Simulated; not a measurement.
# Au3Cd3Ce3, PBE: a self-consistent calculation at fixed positions

Program: an electronic-structure code (development build), plane waves with its own PAW datasets. The cell is strained, with displaced atoms. It was generated, and needn't be a real material.

## Input

Lengths are in Å, energies in eV and positions fractional. Keys for the starting density, mixing and convergence are left out.

```yaml
crystal:
  lattice:
    - [8.042575, -0.002909, -0.001541]
    - [-4.023807, 6.971145, -0.000246]
    - [-0.000807, -0.000615, 4.203491]
  atoms:
    - { symbol: Au, position: [0.050133, 0.025858, 0.001538] }
    - { symbol: Cd, position: [0.670485, 0.939275, 0.463869] }
    - { symbol: Cd, position: [0.26491, 0.216708, 0.516834] }
    - { symbol: Cd, position: [0.996596, 0.753476, 0.404544] }
    - { symbol: Au, position: [0.324245, 0.678864, 0.467438] }
    - { symbol: Au, position: [0.69201, 0.311947, 0.577739] }
    - { symbol: Ce, position: [0.411429, 0.993, 0.024765] }
    - { symbol: Ce, position: [0.58068, 0.604636, 0.029005] }
    - { symbol: Ce, position: [0.007651, 0.428947, 0.041924] }
kpoints:
  mp_grid: { grid: [3, 3, 4], shift: [0.5, 0.0, 0.0] }
magnetization:
  spin_polarized: false
scf:
  occupations: { method: fermi_dirac }
  lower_state_search: "off"
hamiltonian:
  pseudopotentials: { kind: paw }
  xc: pbe
basis:
  ecutwfc: 420
```

## Result

- Free energy: -83940.9907 eV per cell, -9326.7767 eV per atom (its zero depends on the PAW datasets)
- Energy extrapolated to zero smearing: -83940.5840 eV per cell
- Valence electrons: 153
- k-points at the start of the run: 19
- Spin: not polarised

Electrons near each atom are the smooth valence density's integral over a sphere (radii in Å: Au 1.40, Cd 1.40, Ce 1.40). The spheres may overlap, only waves up to 11 Å⁻¹ are summed, and the values aren't ionic charges.

| Atom | Electrons |
|---|---|
| Au 1 | 17.89 |
| Cd 2 | 18.92 |
| Cd 3 | 18.83 |
| Cd 4 | 18.82 |
| Au 5 | 18.01 |
| Au 6 | 17.83 |
| Ce 7 | 9.34 |
| Ce 8 | 9.25 |
| Ce 9 | 9.28 |

Long-wave Fourier components of the smooth valence density, as its integral over the cell times exp(-iG·r), in electrons:

| h k l | d, Å | Re | Im |
|---|---|---|---|
| 0 1 0 | 6.970 | 17.6 | 6.24 |
| 1 -1 0 | 6.968 | 2.63 | -5.07 |
| 1 0 0 | 6.964 | 3.29 | -7.30 |
| 0 0 1 | 4.204 | -36.9 | -11.5 |
| 1 -2 0 | 4.024 | 31.0 | 11.9 |
| 1 1 0 | 4.022 | 4.52 | 4.23 |
| 2 -1 0 | 4.021 | 13.1 | -37.9 |
| 0 1 -1 | 3.600 | -16.9 | -1.91 |
| 1 -1 -1 | 3.600 | 10.3 | -0.89 |
| 1 0 -1 | 3.599 | 18.4 | 5.62 |
| 0 1 1 | 3.599 | 22.4 | -7.89 |
| 1 -1 1 | 3.599 | 14.9 | -1.73 |
| 1 0 1 | 3.598 | 10.9 | -10.3 |
| 0 2 0 | 3.485 | -12.0 | -1.01 |

This state isn't known to be the ground state.
